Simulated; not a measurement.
# NaSb2F2, r2SCAN: a self-consistent calculation at fixed positions

Program: an electronic-structure code (development build), plane waves with its own PAW datasets. The cell is a known structure type with other elements put in, at an estimated volume. It was generated, and needn't be a real material.

## Input

Lengths are in Å, energies in eV and positions fractional. Keys for the starting density, mixing and convergence are left out.

```yaml
crystal:
  lattice:
    - [3.809488, 0.0, 0.0]
    - [-1.904744, 3.299115, 0.0]
    - [-1.904744, 1.099702, 8.74267]
  atoms:
    - { symbol: Na, position: [0.0, 0.0, 0.0] }
    - { symbol: Sb, position: [0.2103, 0.7897, 0.6309] }
    - { symbol: Sb, position: [0.7897, 0.2103, 0.3691] }
    - { symbol: F, position: [0.4074, 0.5926, 0.2222] }
    - { symbol: F, position: [0.5926, 0.4074, 0.7778] }
kpoints:
  mp_grid: { grid: [6, 6, 2], shift: [0.5, 0.5, 0.5] }
magnetization:
  spin_polarized: false
scf:
  occupations: { method: fermi_dirac }
  lower_state_search: "off"
hamiltonian:
  pseudopotentials: { kind: paw }
  xc: r2scan
basis:
  ecutwfc: 500
```

## Result

- Free energy: -16106.3519 eV per cell, -3221.2704 eV per atom (its zero depends on the PAW datasets)
- Energy extrapolated to zero smearing: -16106.3283 eV per cell
- Valence electrons: 53
- k-points at the start of the run: 21
- Spin: not polarised

Electrons near each atom are the smooth valence density's integral over a sphere (radii in Å: Na 1.40, Sb 1.40, F 0.96). The spheres may overlap, only waves up to 11 Å⁻¹ are summed, and the values aren't ionic charges.

| Atom | Electrons |
|---|---|
| Na 1 | 8.08 |
| Sb 2 | 12.85 |
| Sb 3 | 12.85 |
| F 4 | 6.68 |
| F 5 | 6.68 |

Long-wave Fourier components of the smooth valence density, as its integral over the cell times exp(-iG·r), in electrons:

| h k l | d, Å | Re | Im |
|---|---|---|---|
| 0 0 1 | 8.743 | -8.12 | 0.00 |
| 0 0 2 | 4.371 | -6.07 | 0.00 |
| 0 1 0 | 3.273 | 1.94 | 0.00 |
| 1 -1 -1 | 3.273 | 1.94 | 0.00 |
| 1 0 0 | 3.273 | 1.94 | 0.00 |
| 0 1 1 | 3.199 | -5.04 | 0.00 |
| 1 -1 0 | 3.199 | -5.05 | 0.00 |
| 1 0 -1 | 3.199 | -5.04 | 0.00 |
| 0 1 -1 | 2.947 | 8.45 | 0.00 |
| 1 0 1 | 2.947 | 8.45 | 0.00 |
| 1 -1 -2 | 2.947 | 8.44 | 0.00 |
| 0 0 3 | 2.914 | 14.2 | 0.00 |
| 0 1 2 | 2.793 | 32.5 | 0.00 |
| 1 0 -2 | 2.793 | 32.5 | 0.00 |

This state isn't known to be the ground state.
